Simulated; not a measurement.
# S4N4C4Ca2, r2SCAN: a self-consistent calculation at fixed positions

Program: an electronic-structure code (development build), plane waves with its own PAW datasets. The cell is strained, with displaced atoms. It was generated, and needn't be a real material.

## Input

Lengths are in Å, energies in eV and positions fractional. Keys for the starting density, mixing and convergence are left out.

```yaml
crystal:
  lattice:
    - [4.816193, 3.159628, -0.017609]
    - [4.830778, -3.181461, -0.071452]
    - [0.185892, -0.066226, -7.831869]
  atoms:
    - { symbol: S, position: [0.728312, 0.85129, 0.328345] }
    - { symbol: S, position: [0.138621, 0.26893, 0.183868] }
    - { symbol: S, position: [0.252337, 0.155888, 0.674013] }
    - { symbol: S, position: [0.873488, 0.726141, 0.828445] }
    - { symbol: "N", position: [0.776075, 0.355154, 0.544475] }
    - { symbol: "N", position: [0.647791, 0.21343, 0.960189] }
    - { symbol: "N", position: [0.233632, 0.668454, 0.465604] }
    - { symbol: "N", position: [0.333384, 0.781807, 0.057902] }
    - { symbol: C, position: [0.995175, 0.222837, 0.607347] }
    - { symbol: C, position: [0.729576, 0.005315, 0.90852] }
    - { symbol: C, position: [0.030957, 0.732676, 0.379407] }
    - { symbol: C, position: [0.253796, 0.982483, 0.0941] }
    - { symbol: Ca, position: [0.598661, 0.390772, 0.253967] }
    - { symbol: Ca, position: [0.411115, 0.572823, 0.737743] }
kpoints:
  mp_grid: { grid: [4, 4, 3], shift: [0.0, 0.5, 0.0] }
magnetization:
  spin_polarized: false
scf:
  occupations: { method: fermi_dirac, width: 0.0256 }
  lower_state_search: "off"
hamiltonian:
  pseudopotentials: { kind: paw }
  xc: r2scan
basis:
  ecutwfc: 500
```

## Result

- Free energy: -9817.5158 eV per cell, -701.2511 eV per atom (its zero depends on the PAW datasets)
- Energy extrapolated to zero smearing: -9817.5158 eV per cell
- Valence electrons: 80
- k-points at the start of the run: 24
- Spin: not polarised

Electrons near each atom are the smooth valence density's integral over a sphere (radii in Å: S 1.32, N 1.02, C 1.06, Ca 1.40). The spheres may overlap, only waves up to 11 Å⁻¹ are summed, and the values aren't ionic charges.

| Atom | Electrons |
|---|---|
| S 1 | 5.63 |
| S 2 | 5.59 |
| S 3 | 6.01 |
| S 4 | 5.67 |
| N 5 | 5.14 |
| N 6 | 5.33 |
| N 7 | 5.15 |
| N 8 | 5.49 |
| C 9 | 4.74 |
| C 10 | 4.77 |
| C 11 | 4.44 |
| C 12 | 5.00 |
| Ca 13 | 8.34 |
| Ca 14 | 8.37 |

Long-wave Fourier components of the smooth valence density, as the integral over the cell of the density times exp(-iG·r), in electrons:

| h k l | d, Å | Re | Im |
|---|---|---|---|
| 0 0 1 | 7.829 | -0.76 | -0.70 |
| 0 1 0 | 5.308 | -5.42 | -1.01 |
| 1 0 0 | 5.288 | -5.23 | -0.67 |
| 1 1 0 | 4.821 | 13.8 | 0.90 |
| 0 1 1 | 4.460 | 7.99 | -0.94 |
| 1 0 1 | 4.390 | -5.14 | 0.78 |
| 1 0 -1 | 4.374 | -8.71 | 0.27 |
| 0 1 -1 | 4.329 | 9.70 | 0.90 |
| 1 1 1 | 4.167 | -2.15 | 1.33 |
| 1 1 -1 | 4.046 | -1.06 | 1.72 |
| 0 0 2 | 3.914 | -5.21 | -1.57 |
| 0 1 2 | 3.200 | -2.95 | 1.64 |
| 1 -1 0 | 3.170 | -1.21 | -0.97 |
| 1 0 2 | 3.152 | -6.78 | 0.41 |

This state isn't known to be the ground state.
